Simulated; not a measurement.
# Pb4Y2, a composed functional: a self-consistent calculation at fixed positions

Program: an electronic-structure code (development build), plane waves with its own PAW datasets. The cell matches entry 1523371 of the Crystallography Open Database, at 1.004 times its volume per atom.

## Input

Lengths are in Å, energies in eV and positions fractional. Keys for the starting density, mixing and convergence are left out.

```yaml
crystal:
  lattice:
    - [4.55656, 0.0, 0.0]
    - [2.27828, -8.241866, 0.0]
    - [0.0, 0.0, -4.456416]
  atoms:
    - { symbol: Pb, position: [0.43, 0.14, 0.75] }
    - { symbol: Pb, position: [0.57, 0.86, 0.25] }
    - { symbol: "Y", position: [0.1, 0.8, 0.75] }
    - { symbol: "Y", position: [0.9, 0.2, 0.25] }
    - { symbol: Pb, position: [0.75, 0.5, 0.75] }
    - { symbol: Pb, position: [0.25, 0.5, 0.25] }
kpoints:
  mp_grid: { grid: [3, 1, 3], shift: [0, 0, 0] }
magnetization:
  spin_polarized: false
scf:
  occupations: { method: fermi_dirac }
hamiltonian:
  pseudopotentials: { kind: paw }
  xc: { exchange: pbe, correlation: pbe, exx: { coeff: 0.336 } }
basis:
  ecutwfc: 420
```

## Result

The hybrid ran on the mesh above. Its free energy and density were then corrected to a 4×3×4 mesh, by adding the change that a PBE run showed between the two meshes.

- Free energy: -55334.9621 eV per cell, -9222.4937 eV per atom (its zero depends on the PAW datasets)
- Valence electrons: 78
- k-points at the start of the run: 4
- Spin: not polarised

Electrons near each atom are the smooth valence density's integral over a sphere (radii in Å: Pb 1.40, Y 1.40). The spheres may overlap, only waves up to 11 Å⁻¹ are summed, and the values aren't ionic charges.

| Atom | Electrons |
|---|---|
| Pb 1 | 12.11 |
| Pb 2 | 12.11 |
| Y 3 | 8.76 |
| Y 4 | 8.76 |
| Pb 5 | 12.08 |
| Pb 6 | 12.08 |

Long-wave Fourier components of the smooth valence density, as its integral over the cell times exp(-iG·r), in electrons:

| h k l | d, Å | Re | Im |
|---|---|---|---|
| 0 1 0 | 8.242 | -3.22 | 0.00 |
| 1 0 0 | 4.392 | -6.55 | 0.00 |
| 1 1 0 | 4.392 | -6.57 | 0.00 |
| 0 2 0 | 4.121 | 4.52 | 0.00 |
| 0 1 1 | 3.920 | 1.86 | 0.00 |
| 0 1 -1 | 3.920 | -1.86 | 0.00 |
| 1 2 0 | 3.507 | -8.05 | 0.00 |
| 1 -1 0 | 3.507 | -8.07 | 0.00 |
| 1 0 1 | 3.128 | -2.70 | 0.00 |
| 1 0 -1 | 3.128 | 2.70 | 0.00 |
| 1 1 1 | 3.128 | 2.68 | 0.00 |
| 1 1 -1 | 3.128 | -2.68 | 0.00 |
| 0 2 1 | 3.026 | 8.81 | 0.00 |
| 0 2 -1 | 3.026 | -8.81 | 0.00 |

This state isn't known to be the ground state.
